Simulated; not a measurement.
# VEu, a composed functional: a self-consistent calculation at fixed positions

Program: an electronic-structure code (development build), plane waves with its own PAW datasets. The cell is a known structure type with other elements put in, at an estimated volume. It was generated, and needn't be a real material.

## Input

Lengths are in Å, energies in eV and positions fractional. Keys for the starting density, mixing and convergence are left out.

```yaml
crystal:
  lattice:
    - [3.36832305, 0.0, 0.0]
    - [-1.68416152, 2.91705884, 0.0]
    - [0.0, 0.0, 5.17553638]
  atoms:
    - { symbol: V, position: [0.3333, 0.6667, 0.5] }
    - { symbol: Eu, position: [0.0, 0.0, 0.0] }
kpoints:
  mp_grid: { grid: [6, 6, 4], shift: [0.0, 0.0, 0.0] }
magnetization:
  spin_polarized: false
scf:
  occupations: { method: fermi_dirac }
  lower_state_search: "off"
hamiltonian:
  pseudopotentials: { kind: paw }
  xc: { exchange: { rpw86: 0.45, b88: 0.55 }, correlation: vwn5 }
basis:
  ecutwfc: 420
```

## Result

- Free energy: -11825.8503 eV per cell, -5912.9251 eV per atom (its zero depends on the PAW datasets)
- Energy extrapolated to zero smearing: -11825.5970 eV per cell
- Valence electrons: 30
- k-points at the start of the run: 39
- Spin: not polarised

Electrons near each atom are the smooth valence density's integral over a sphere (radii in Å: V 1.40, Eu 1.40). The spheres may overlap, only waves up to 11 Å⁻¹ are summed, and the values aren't ionic charges.

| Atom | Electrons |
|---|---|
| V 1 | 11.75 |
| Eu 2 | 14.92 |

Long-wave Fourier components of the smooth valence density, as its integral over the cell times exp(-iG·r), in electrons:

| h k l | d, Å | Re | Im |
|---|---|---|---|
| 0 0 1 | 5.176 | 2.58 | 0.00 |
| 0 1 0 | 2.917 | 5.33 | 7.06 |
| 1 0 0 | 2.917 | 5.33 | -7.06 |
| 1 -1 0 | 2.917 | 5.33 | 7.05 |
| 0 0 2 | 2.588 | 15.6 | 0.00 |
| 0 1 1 | 2.541 | 11.8 | -6.28 |
| 0 1 -1 | 2.541 | 11.8 | -6.28 |
| 1 0 1 | 2.541 | 11.8 | 6.28 |
| 1 0 -1 | 2.541 | 11.8 | 6.28 |
| 1 -1 1 | 2.541 | 11.8 | -6.27 |
| 1 -1 -1 | 2.541 | 11.8 | -6.27 |
| 0 1 2 | 1.936 | 2.89 | 4.79 |
| 0 1 -2 | 1.936 | 2.89 | 4.79 |
| 1 0 2 | 1.936 | 2.89 | -4.79 |

A later search on this cell and these settings reached a state 14 meV per atom lower, so the state above isn't the ground state.
